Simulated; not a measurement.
# Li2Al2H8, a composed functional: a self-consistent calculation at fixed positions

Program: an electronic-structure code (development build), plane waves with its own PAW datasets. The cell is a known structure type with other elements put in, at an estimated volume. It was generated, and needn't be a real material.

## Input

Lengths are in Å, energies in eV and positions fractional. Keys for the starting density, mixing and convergence are left out.

```yaml
crystal:
  lattice:
    - [0.0, 4.58395, 0.0]
    - [4.58395, 0.0, 0.0]
    - [2.291975, 2.291975, -5.011026]
  atoms:
    - { symbol: Li, position: [0.375, 0.125, 0.75] }
    - { symbol: Li, position: [0.625, 0.875, 0.25] }
    - { symbol: Al, position: [0.875, 0.625, 0.75] }
    - { symbol: Al, position: [0.125, 0.375, 0.25] }
    - { symbol: H, position: [0.6367, 0.3026, 0.92] }
    - { symbol: H, position: [0.8026, 0.4433, 0.42] }
    - { symbol: H, position: [0.9433, 0.7774, 0.92] }
    - { symbol: H, position: [0.2774, 0.1367, 0.42] }
    - { symbol: H, position: [0.3633, 0.6974, 0.08] }
    - { symbol: H, position: [0.1974, 0.5567, 0.58] }
    - { symbol: H, position: [0.0567, 0.2226, 0.08] }
    - { symbol: H, position: [0.7226, 0.8633, 0.58] }
kpoints:
  mp_grid: { grid: [4, 4, 4], shift: [0.0, 0.0, 0.5] }
magnetization:
  spin_polarized: false
scf:
  occupations: { method: fermi_dirac }
  lower_state_search: "off"
hamiltonian:
  pseudopotentials: { kind: paw }
  xc: { exchange: r2scan, correlation: pbe }
basis:
  ecutwfc: 500
```

## Result

- Free energy: -1621.7773 eV per cell, -135.1481 eV per atom (its zero depends on the PAW datasets)
- Energy extrapolated to zero smearing: -1621.7773 eV per cell
- Valence electrons: 20
- k-points at the start of the run: 12
- Spin: not polarised

Electrons near each atom are the smooth valence density's integral over a sphere (radii in Å: Li 1.40, Al 1.40, H 0.66). The spheres may overlap, only waves up to 11 Å⁻¹ are summed, and the values aren't ionic charges.

| Atom | Electrons |
|---|---|
| Li 1 | 2.50 |
| Li 2 | 2.50 |
| Al 3 | 2.78 |
| Al 4 | 2.78 |
| H 5 | 0.75 |
| H 6 | 0.75 |
| H 7 | 0.75 |
| H 8 | 0.75 |
| H 9 | 0.75 |
| H 10 | 0.75 |
| H 11 | 0.75 |
| H 12 | 0.75 |

Long-wave Fourier components of the smooth valence density, as its integral over the cell times exp(-iG·r), in electrons:

| h k l | d, Å | Re | Im |
|---|---|---|---|
| 0 1 0 | 4.169 | 0.49 | 0.00 |
| 0 1 1 | 4.169 | 0.49 | 0.00 |
| 1 0 0 | 4.169 | -0.49 | 0.00 |
| 1 0 1 | 4.169 | 0.49 | 0.00 |
| 1 1 0 | 2.722 | -4.13 | 0.00 |
| 1 1 2 | 2.722 | 4.13 | 0.00 |
| 1 -1 1 | 2.722 | 4.13 | 0.00 |
| 1 -1 -1 | 2.722 | -4.13 | 0.00 |
| 0 1 2 | 2.700 | -1.03 | 0.00 |
| 0 1 -1 | 2.700 | -1.03 | 0.00 |
| 1 0 2 | 2.700 | 1.03 | 0.00 |
| 1 0 -1 | 2.700 | -1.03 | 0.00 |
| 0 0 2 | 2.506 | -0.87 | 0.00 |
| 0 2 1 | 2.292 | -0.03 | 0.00 |

This state isn't known to be the ground state.
